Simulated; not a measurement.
# Fe4Cr4P4, r2SCAN: a self-consistent calculation at fixed positions

Program: an electronic-structure code (development build), plane waves with its own PAW datasets. The cell is strained, with displaced atoms. It was generated, and needn't be a real material.

## Input

Lengths are in Å, energies in eV and positions fractional. Keys for the starting density, mixing and convergence are left out.

```yaml
crystal:
  lattice:
    - [5.924542, 8.6e-05, 0.000582]
    - [5.2e-05, 3.62517, 3.4e-05]
    - [0.000665, 6.3e-05, 6.761647]
  atoms:
    - { symbol: Fe, position: [0.123206, 0.20435, 0.577681] }
    - { symbol: Fe, position: [0.316092, 0.781903, 0.063542] }
    - { symbol: Fe, position: [0.679879, 0.230173, 0.952751] }
    - { symbol: Fe, position: [0.839238, 0.718197, 0.454054] }
    - { symbol: Cr, position: [0.009443, 0.234192, 0.16838] }
    - { symbol: Cr, position: [0.487025, 0.797894, 0.724498] }
    - { symbol: Cr, position: [0.548029, 0.210083, 0.335816] }
    - { symbol: Cr, position: [0.017605, 0.731549, 0.842926] }
    - { symbol: P, position: [0.751957, 0.206752, 0.625204] }
    - { symbol: P, position: [0.743698, 0.64856, 0.129019] }
    - { symbol: P, position: [0.254845, 0.25067, 0.892839] }
    - { symbol: P, position: [0.219785, 0.788896, 0.4061] }
kpoints:
  mp_grid: { grid: [3, 5, 3], shift: [0.5, 0.0, 0.0] }
magnetization:
  spin_polarized: false
scf:
  occupations: { method: fermi_dirac }
  lower_state_search: "off"
hamiltonian:
  pseudopotentials: { kind: paw }
  xc: r2scan
basis:
  ecutwfc: 500
```

## Result

- Free energy: -34509.9775 eV per cell, -2875.8315 eV per atom (its zero depends on the PAW datasets)
- Energy extrapolated to zero smearing: -34509.7136 eV per cell
- Valence electrons: 140
- k-points at the start of the run: 23
- Spin: not polarised

Electrons near each atom are the smooth valence density's integral over a sphere (radii in Å: Fe 1.40, Cr 1.40, P 1.39). The spheres may overlap, only waves up to 11 Å⁻¹ are summed, and the values aren't ionic charges.

| Atom | Electrons |
|---|---|
| Fe 1 | 16.62 |
| Fe 2 | 16.48 |
| Fe 3 | 16.58 |
| Fe 4 | 16.50 |
| Cr 5 | 13.73 |
| Cr 6 | 13.58 |
| Cr 7 | 13.47 |
| Cr 8 | 13.75 |
| P 9 | 5.50 |
| P 10 | 5.61 |
| P 11 | 5.60 |
| P 12 | 5.28 |

Long-wave Fourier components of the smooth valence density, as its integral over the cell times exp(-iG·r), in electrons:

| h k l | d, Å | Re | Im |
|---|---|---|---|
| 0 0 1 | 6.762 | 4.98 | 2.71 |
| 1 0 0 | 5.925 | 7.14 | 2.67 |
| 1 0 1 | 4.457 | -3.50 | -4.67 |
| 1 0 -1 | 4.456 | -11.4 | -5.28 |
| 0 1 0 | 3.625 | 10.6 | -0.59 |
| 0 0 2 | 3.381 | 13.7 | 0.76 |
| 0 1 1 | 3.195 | -13.0 | 3.39 |
| 0 1 -1 | 3.195 | 11.6 | -0.25 |
| 1 1 0 | 3.092 | 2.12 | -7.35 |
| 1 -1 0 | 3.092 | -13.3 | -4.13 |
| 2 0 0 | 2.962 | 8.61 | -9.20 |
| 1 0 2 | 2.937 | -13.5 | -3.04 |
| 1 0 -2 | 2.936 | 27.8 | 10.8 |
| 1 1 1 | 2.812 | 29.1 | -1.71 |

This state isn't known to be the ground state.
